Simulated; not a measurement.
# Zn2Te2N4H8, a composed functional: a self-consistent calculation at fixed positions

Program: an electronic-structure code (development build), plane waves with its own PAW datasets. The cell is a slab in vacuum. It was generated, and needn't be a real material.

## Input

Lengths are in Å, energies in eV and positions fractional. Keys for the starting density, mixing and convergence are left out.

```yaml
crystal:
  lattice:
    - [6.714752, 0.0, 0.0]
    - [-0.198679, -7.394729, 0.0]
    - [0.0, 0.0, 13.798492]
  atoms:
    - { symbol: Zn, position: [0.962681, 0.572301, 0.070724] }
    - { symbol: Zn, position: [0.441788, 0.528085, 0.228289] }
    - { symbol: Te, position: [0.324241, 0.643858, 0.06699] }
    - { symbol: Te, position: [0.816991, 0.467219, 0.230864] }
    - { symbol: "N", position: [0.845085, 0.839891, 0.048136] }
    - { symbol: "N", position: [0.33343, 0.277165, 0.239769] }
    - { symbol: H, position: [0.677424, 0.843782, 0.066265] }
    - { symbol: H, position: [0.189183, 0.304742, 0.238257] }
    - { symbol: H, position: [0.859431, 0.993626, 0.278813] }
    - { symbol: H, position: [0.34387, 0.126981, 0.022211] }
    - { symbol: "N", position: [0.886299, 0.979488, 0.112778] }
    - { symbol: "N", position: [0.384503, 0.147667, 0.181421] }
    - { symbol: H, position: [0.031358, 0.970752, 0.121241] }
    - { symbol: H, position: [0.522805, 0.158494, 0.178155] }
    - { symbol: H, position: [0.887483, 0.084622, 0.074553] }
    - { symbol: H, position: [0.380818, 0.041584, 0.228662] }
kpoints:
  mp_grid: { grid: [3, 3, 1], shift: [0.5, 0.0, 0.0] }
magnetization:
  spin_polarized: false
scf:
  occupations: { method: fermi_dirac }
  lower_state_search: "off"
hamiltonian:
  pseudopotentials: { kind: paw }
  xc: { exchange: { b88: 0.59, rpw86: 0.41 }, correlation: lyp }
basis:
  ecutwfc: 420
```

## Result

- Free energy: -22359.2699 eV per cell, -1397.4544 eV per atom (its zero depends on the PAW datasets)
- Energy extrapolated to zero smearing: -22359.2155 eV per cell
- Valence electrons: 84
- k-points at the start of the run: 5
- Spin: not polarised

Electrons near each atom are the smooth valence density's integral over a sphere (radii in Å: Zn 1.40, Te 1.40, N 1.02, H 0.66). The spheres may overlap, only waves up to 11 Å⁻¹ are summed, and the values aren't ionic charges.

| Atom | Electrons |
|---|---|
| Zn 1 | 11.26 |
| Zn 2 | 11.39 |
| Te 3 | 14.15 |
| Te 4 | 14.13 |
| N 5 | 5.13 |
| N 6 | 5.53 |
| H 7 | 0.77 |
| H 8 | 1.01 |
| H 9 | 0.46 |
| H 10 | 0.45 |
| N 11 | 5.61 |
| N 12 | 5.74 |
| H 13 | 1.04 |
| H 14 | 1.16 |
| H 15 | 1.12 |
| H 16 | 0.95 |

Long-wave Fourier components of the smooth valence density, as its integral over the cell times exp(-iG·r), in electrons:

| h k l | d, Å | Re | Im |
|---|---|---|---|
| 0 0 1 | 13.799 | 42.8 | -57.8 |
| 0 1 0 | 7.395 | -30.1 | 9.47 |
| 0 0 2 | 6.899 | -12.1 | -40.0 |
| 1 0 0 | 6.712 | 0.23 | -1.40 |
| 0 1 1 | 6.518 | -12.8 | 39.7 |
| 0 1 -1 | 6.518 | -8.27 | -7.59 |
| 1 0 1 | 6.036 | 7.25 | 0.73 |
| 1 0 -1 | 6.036 | 5.14 | -8.14 |
| 0 1 2 | 5.045 | 22.3 | 30.6 |
| 0 1 -2 | 5.045 | 2.43 | 11.4 |
| 1 -1 0 | 5.038 | 2.15 | -3.43 |
| 1 1 0 | 4.905 | 2.15 | 6.21 |
| 1 0 2 | 4.811 | 10.3 | -8.42 |
| 1 0 -2 | 4.811 | 15.5 | -0.73 |

This state isn't known to be the ground state.
